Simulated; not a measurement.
# Se6Al4, r2SCAN with spin-orbit coupling: a self-consistent calculation at fixed positions

Program: an electronic-structure code (development build), plane waves with its own PAW datasets. The cell matches entry 2310488 of the Crystallography Open Database, at 1.022 times its volume per atom.

## Input

Lengths are in Å, energies in eV and positions fractional. Keys for the starting density, mixing and convergence are left out.

```yaml
crystal:
  lattice:
    - [0.0, 6.778524, 0.0]
    - [5.882107, -3.389262, 0.0]
    - [3.808282, 0.0, -6.313072]
  atoms:
    - { symbol: Se, position: [0.75, 0.3334, 0.0] }
    - { symbol: Se, position: [0.5834, 0.3334, 0.5] }
    - { symbol: Se, position: [0.0833, 0.0, 0.0] }
    - { symbol: Se, position: [0.9167, 0.0, 0.5] }
    - { symbol: Se, position: [0.4166, 0.6666, 0.0] }
    - { symbol: Se, position: [0.25, 0.6666, 0.5] }
    - { symbol: Al, position: [0.4583, 0.0832, 0.875] }
    - { symbol: Al, position: [0.6249, 0.0832, 0.375] }
    - { symbol: Al, position: [0.125, 0.4166, 0.875] }
    - { symbol: Al, position: [0.2916, 0.4166, 0.375] }
kpoints:
  mp_grid: { grid: [3, 4, 3], shift: [0.5, 0.0, 0.5] }
magnetization:
  noncollinear: true
  spin_orbit: true
scf:
  occupations: { method: fermi_dirac, width: 0.0667 }
hamiltonian:
  pseudopotentials: { kind: paw_fr }
  xc: r2scan
basis:
  ecutwfc: 500
```

## Result

- Free energy: -35019.7093 eV per cell, -3501.9709 eV per atom (its zero depends on the PAW datasets)
- Energy extrapolated to zero smearing: -35019.7093 eV per cell
- Valence electrons: 108
- k-points at the start of the run: 19
- Spin: spinor wavefunctions, with every site's spin moment under 0.01 μB

Electrons near each atom are the smooth valence density's integral over a sphere (radii in Å: Se 1.40, Al 1.40). The spheres may overlap, only waves up to 11 Å⁻¹ are summed, and the values aren't ionic charges.

| Atom | Electrons |
|---|---|
| Se 1 | 15.24 |
| Se 2 | 15.24 |
| Se 3 | 15.09 |
| Se 4 | 15.09 |
| Se 5 | 15.24 |
| Se 6 | 15.24 |
| Al 7 | 2.25 |
| Al 8 | 2.25 |
| Al 9 | 2.24 |
| Al 10 | 2.24 |

Long-wave Fourier components of the smooth valence density, as its integral over the cell times exp(-iG·r), in electrons:

| h k l | d, Å | Re | Im |
|---|---|---|---|
| 1 0 0 | 5.624 | -1.79 | -2.12 |
| 1 -1 0 | 5.624 | -1.79 | 2.12 |
| 0 1 0 | 5.037 | 0.30 | -3.04 |
| 1 0 1 | 4.971 | 1.45 | -0.21 |
| 1 -1 -1 | 4.971 | -1.45 | -0.21 |
| 1 -1 1 | 3.702 | 0.05 | -0.84 |
| 1 0 -1 | 3.702 | -0.05 | -0.84 |
| 0 1 2 | 3.656 | 1.59 | -0.02 |
| 1 1 1 | 3.394 | -0.02 | -36.8 |
| 1 -2 -1 | 3.394 | 0.02 | -36.8 |
| 2 -1 0 | 3.389 | 36.8 | 0.00 |
| 1 0 2 | 3.170 | 0.44 | -0.56 |
| 1 -1 -2 | 3.170 | 0.44 | 0.56 |
| 0 0 2 | 3.156 | 67.8 | 2.25 |

This state isn't known to be the ground state.
